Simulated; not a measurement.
# Pt3S4Rb2, PBE: a self-consistent calculation at fixed positions

Program: an electronic-structure code (development build), plane waves with its own PAW datasets. The cell is a known structure type with other elements put in, at an estimated volume. It was generated, and needn't be a real material.

## Input

Lengths are in Å, energies in eV and positions fractional. Keys for the starting density, mixing and convergence are left out.

```yaml
crystal:
  lattice:
    - [-5.391995, 0.0, 3.172638]
    - [5.391995, 0.0, 3.172638]
    - [0.0, 6.752406, 3.172638]
  atoms:
    - { symbol: Pt, position: [0.0, 0.0, 0.0] }
    - { symbol: S, position: [0.719, 0.049, 0.232] }
    - { symbol: S, position: [0.281, 0.951, 0.768] }
    - { symbol: S, position: [0.951, 0.281, 0.768] }
    - { symbol: S, position: [0.049, 0.719, 0.232] }
    - { symbol: Pt, position: [0.0, 0.5, 0.0] }
    - { symbol: Pt, position: [0.5, 0.0, 0.0] }
    - { symbol: Rb, position: [0.658, 0.658, 0.684] }
    - { symbol: Rb, position: [0.342, 0.342, 0.316] }
kpoints:
  mp_grid: { grid: [4, 4, 3], shift: [0.5, 0.5, 0.0] }
magnetization:
  spin_polarized: false
scf:
  occupations: { method: fermi_dirac }
  lower_state_search: "off"
hamiltonian:
  pseudopotentials: { kind: paw }
  xc: pbe
basis:
  ecutwfc: 420
```

## Result

- Free energy: -47718.3969 eV per cell, -5302.0441 eV per atom (its zero depends on the PAW datasets)
- Energy extrapolated to zero smearing: -47718.3956 eV per cell
- Valence electrons: 96
- k-points at the start of the run: 16
- Spin: not polarised

Electrons near each atom are the smooth valence density's integral over a sphere (radii in Å: Pt 1.40, S 1.32, Rb 1.40). The spheres may overlap, only waves up to 11 Å⁻¹ are summed, and the values aren't ionic charges.

| Atom | Electrons |
|---|---|
| Pt 1 | 17.16 |
| S 2 | 5.44 |
| S 3 | 5.44 |
| S 4 | 5.44 |
| S 5 | 5.44 |
| Pt 6 | 17.06 |
| Pt 7 | 17.06 |
| Rb 8 | 7.45 |
| Rb 9 | 7.45 |

Long-wave Fourier components of the smooth valence density, as its integral over the cell times exp(-iG·r), in electrons:

| h k l | d, Å | Re | Im |
|---|---|---|---|
| 0 0 1 | 6.752 | 44.9 | 0.00 |
| 1 -1 0 | 5.392 | -10.8 | 0.00 |
| 1 0 0 | 5.069 | 14.6 | 0.00 |
| 1 0 1 | 5.069 | 14.6 | 0.00 |
| 0 1 0 | 5.069 | 14.6 | 0.00 |
| 0 1 1 | 5.069 | 14.6 | 0.00 |
| 1 -1 1 | 4.213 | -19.1 | 0.00 |
| 1 -1 -1 | 4.213 | -19.1 | 0.00 |
| 0 1 2 | 3.476 | 18.0 | 0.00 |
| 0 1 -1 | 3.476 | 18.0 | 0.00 |
| 1 0 -1 | 3.476 | 18.0 | 0.00 |
| 1 0 2 | 3.476 | 18.0 | 0.00 |
| 0 0 2 | 3.376 | 17.4 | 0.00 |
| 1 1 1 | 3.173 | 8.75 | 0.00 |

This state isn't known to be the ground state.
